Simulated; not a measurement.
# Li2Ga6Pd2Zr2, PBE: a self-consistent calculation at fixed positions

Program: an electronic-structure code (development build), plane waves with its own PAW datasets. The cell is a stack of two films. It was generated, and needn't be a real material.

## Input

Lengths are in Å, energies in eV and positions fractional. Keys for the starting density, mixing and convergence are left out.

```yaml
crystal:
  lattice:
    - [3.92061, 0.006224, -0.002755]
    - [-1.965693, -3.397402, 0.002042]
    - [-0.009987, -0.002781, 14.213544]
  atoms:
    - { symbol: Li, position: [0.690812, 0.985033, 0.031093] }
    - { symbol: Li, position: [0.031851, 0.606473, 0.347502] }
    - { symbol: Ga, position: [0.971899, 0.632587, 0.118282] }
    - { symbol: Ga, position: [0.366512, 0.284799, 0.427162] }
    - { symbol: Ga, position: [0.691942, 0.960501, 0.26254] }
    - { symbol: Ga, position: [0.05676, 0.642249, 0.559412] }
    - { symbol: Pd, position: [0.318355, 0.264476, 0.187188] }
    - { symbol: Pd, position: [0.735774, 0.032496, 0.503923] }
    - { symbol: Zr, position: [0.433142, 0.825958, 0.834986] }
    - { symbol: Zr, position: [0.077787, 0.206594, 0.689994] }
    - { symbol: Ga, position: [0.770646, 0.559865, 0.771618] }
    - { symbol: Ga, position: [0.721979, 0.523922, 0.926546] }
kpoints:
  mp_grid: { grid: [5, 5, 2], shift: [0.0, 0.0, 0.0] }
magnetization:
  spin_polarized: false
scf:
  occupations: { method: fermi_dirac }
  lower_state_search: "off"
hamiltonian:
  pseudopotentials: { kind: paw }
  xc: pbe
basis:
  ecutwfc: 420
```

## Result

- Free energy: -45419.0769 eV per cell, -3784.9231 eV per atom (its zero depends on the PAW datasets)
- Energy extrapolated to zero smearing: -45418.9874 eV per cell
- Valence electrons: 144
- k-points at the start of the run: 26
- Spin: not polarised

Electrons near each atom are the smooth valence density's integral over a sphere (radii in Å: Li 1.40, Ga 1.40, Pd 1.40, Zr 1.40). The spheres may overlap, only waves up to 11 Å⁻¹ are summed, and the values aren't ionic charges.

| Atom | Electrons |
|---|---|
| Li 1 | 3.03 |
| Li 2 | 3.09 |
| Ga 3 | 12.25 |
| Ga 4 | 12.20 |
| Ga 5 | 12.16 |
| Ga 6 | 12.57 |
| Pd 7 | 17.60 |
| Pd 8 | 17.76 |
| Zr 9 | 10.69 |
| Zr 10 | 10.35 |
| Ga 11 | 13.32 |
| Ga 12 | 12.51 |

Long-wave Fourier components of the smooth valence density, as its integral over the cell times exp(-iG·r), in electrons:

| h k l | d, Å | Re | Im |
|---|---|---|---|
| 0 0 1 | 14.213 | -9.78 | -2.02 |
| 0 0 2 | 7.107 | -5.26 | -4.95 |
| 0 0 3 | 4.738 | -38.9 | 3.07 |
| 0 0 4 | 3.553 | 13.2 | 9.41 |
| 1 -1 0 | 3.400 | 4.68 | -8.62 |
| 0 1 0 | 3.394 | -7.20 | -1.68 |
| 1 0 0 | 3.390 | 2.83 | 16.0 |
| 1 -1 -1 | 3.308 | -0.30 | -10.0 |
| 1 -1 1 | 3.305 | 8.41 | -26.2 |
| 0 1 1 | 3.302 | -30.1 | -1.93 |
| 0 1 -1 | 3.301 | -3.14 | 23.4 |
| 1 0 -1 | 3.299 | 6.41 | -2.49 |
| 1 0 1 | 3.297 | -15.9 | 11.8 |
| 1 -1 -2 | 3.069 | -12.0 | -4.71 |

This state isn't known to be the ground state.
